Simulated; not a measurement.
# Pr2O2Br2, PBE0: a self-consistent calculation at fixed positions

Program: an electronic-structure code (development build), plane waves with its own PAW datasets. The cell matches entry 2232654 of the Crystallography Open Database, at 1.024 times its volume per atom.

## Input

Lengths are in Å, energies in eV and positions fractional. Keys for the starting density, mixing and convergence are left out.

```yaml
crystal:
  lattice:
    - [4.099203, 0.0, 0.0]
    - [0.0, 4.099203, 0.0]
    - [0.0, 0.0, 7.525839]
  atoms:
    - { symbol: Pr, position: [0.25, 0.25, 0.15763], spin: 2.0 }
    - { symbol: Pr, position: [0.75, 0.75, 0.84237], spin: 2.0 }
    - { symbol: O, position: [0.75, 0.25, 0.0], spin: 0.0 }
    - { symbol: O, position: [0.25, 0.75, 0.0], spin: 0.0 }
    - { symbol: Br, position: [0.25, 0.25, 0.64087], spin: 0.0 }
    - { symbol: Br, position: [0.75, 0.75, 0.35913], spin: 0.0 }
kpoints:
  mp_grid: { grid: [3, 3, 1], shift: [0, 0, 0] }
magnetization:
  spin_polarized: true
scf:
  occupations: { method: gaussian, width: 0.0393 }
hamiltonian:
  pseudopotentials: { kind: paw }
  xc: pbe0
basis:
  ecutwfc: 420
```

## Result

The hybrid ran on the mesh above. Its free energy and density were then corrected to a 5×5×3 mesh, by adding the change that a PBE run showed between the two meshes.

- Free energy: -20590.8813 eV per cell, -3431.8135 eV per atom (its zero depends on the PAW datasets)
- Valence electrons: 52
- k-points at the start of the run: 3
- Spin: collinear
- Total spin moment of the cell: about 4.0 μB

Electrons near each atom are the smooth valence density's integral over a sphere (radii in Å: Pr 1.40, O 0.95, Br 1.40). The spheres may overlap, only waves up to 11 Å⁻¹ are summed, and the values aren't ionic charges. The spin moments are the program's own, from other spheres that don't overlap.

| Atom | Electrons | Spin moment, μB |
|---|---|---|
| Pr 1 | 10.34 | 1.91 |
| Pr 2 | 10.34 | 1.91 |
| O 3 | 5.75 | -0.03 |
| O 4 | 5.75 | -0.03 |
| Br 5 | 6.14 | -0.01 |
| Br 6 | 6.14 | -0.01 |

Long-wave Fourier components of the smooth valence density, as its integral over the cell times exp(-iG·r), in electrons:

| h k l | d, Å | Re | Im |
|---|---|---|---|
| 0 0 1 | 7.526 | 16.0 | 0.00 |
| 0 0 2 | 3.763 | 2.96 | 0.00 |
| 0 1 1 | 3.600 | -5.64 | 0.00 |
| 0 1 -1 | 3.600 | 5.64 | 0.00 |
| 1 0 1 | 3.600 | -5.64 | 0.00 |
| 1 0 -1 | 3.600 | 5.64 | 0.00 |
| 1 1 0 | 2.899 | -7.06 | 0.00 |
| 1 -1 0 | 2.899 | 7.06 | 0.00 |
| 0 1 2 | 2.772 | -14.0 | 0.00 |
| 0 1 -2 | 2.772 | 14.0 | 0.00 |
| 1 0 2 | 2.772 | -14.0 | 0.00 |
| 1 0 -2 | 2.772 | 14.0 | 0.00 |
| 1 1 1 | 2.705 | 6.18 | 0.00 |
| 1 1 -1 | 2.705 | 6.18 | 0.00 |

This state isn't known to be the ground state. A hybrid can settle in a wrong state on a partly filled d or f shell, so these values are doubtful.
